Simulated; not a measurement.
# CeSe2Na, PBE: a self-consistent calculation at fixed positions

Program: an electronic-structure code (development build), plane waves with its own PAW datasets. The cell is a known structure type with other elements put in, at an estimated volume. It was generated, and needn't be a real material.

## Input

Lengths are in Å, energies in eV and positions fractional. Keys for the starting density, mixing and convergence are left out.

```yaml
crystal:
  lattice:
    - [2.032638, 3.52063, 0.0]
    - [-2.032638, 3.52063, 0.0]
    - [0.0, -2.347086, 7.287644]
  atoms:
    - { symbol: Ce, position: [0.5, 0.5, 0.5] }
    - { symbol: Se, position: [0.2334, 0.2334, 0.7002] }
    - { symbol: Se, position: [0.7666, 0.7666, 0.2998] }
    - { symbol: Na, position: [0.0, 0.0, 0.0] }
kpoints:
  mp_grid: { grid: [5, 5, 3], shift: [0.0, 0.0, 0.5] }
magnetization:
  spin_polarized: false
scf:
  occupations: { method: fermi_dirac }
  lower_state_search: "off"
hamiltonian:
  pseudopotentials: { kind: paw }
  xc: pbe
basis:
  ecutwfc: 420
```

## Result

- Free energy: -19005.8891 eV per cell, -4751.4723 eV per atom (its zero depends on the PAW datasets)
- Energy extrapolated to zero smearing: -19005.7619 eV per cell
- Valence electrons: 53
- k-points at the start of the run: 24
- Spin: not polarised

Electrons near each atom are the smooth valence density's integral over a sphere (radii in Å: Ce 1.40, Se 1.40, Na 1.40). The spheres may overlap, only waves up to 11 Å⁻¹ are summed, and the values aren't ionic charges.

| Atom | Electrons |
|---|---|
| Ce 1 | 9.53 |
| Se 2 | 15.22 |
| Se 3 | 15.22 |
| Na 4 | 8.17 |

Long-wave Fourier components of the smooth valence density, as its integral over the cell times exp(-iG·r), in electrons:

| h k l | d, Å | Re | Im |
|---|---|---|---|
| 0 0 1 | 7.288 | -10.9 | 0.00 |
| 0 0 2 | 3.644 | -6.67 | 0.00 |
| 0 1 0 | 3.476 | 3.80 | 0.00 |
| 1 0 0 | 3.476 | 3.80 | 0.00 |
| 1 1 -1 | 3.476 | 3.80 | 0.00 |
| 0 1 -1 | 3.351 | -10.6 | 0.00 |
| 1 0 -1 | 3.351 | -10.6 | 0.00 |
| 1 1 0 | 3.351 | -10.6 | 0.00 |
| 1 1 -2 | 2.960 | 30.9 | 0.00 |
| 0 1 1 | 2.960 | 30.9 | 0.00 |
| 1 0 1 | 2.960 | 30.9 | 0.00 |
| 0 1 -2 | 2.742 | 12.7 | 0.00 |
| 1 0 -2 | 2.742 | 12.7 | 0.00 |
| 1 1 1 | 2.742 | 12.7 | 0.00 |

This state isn't known to be the ground state.
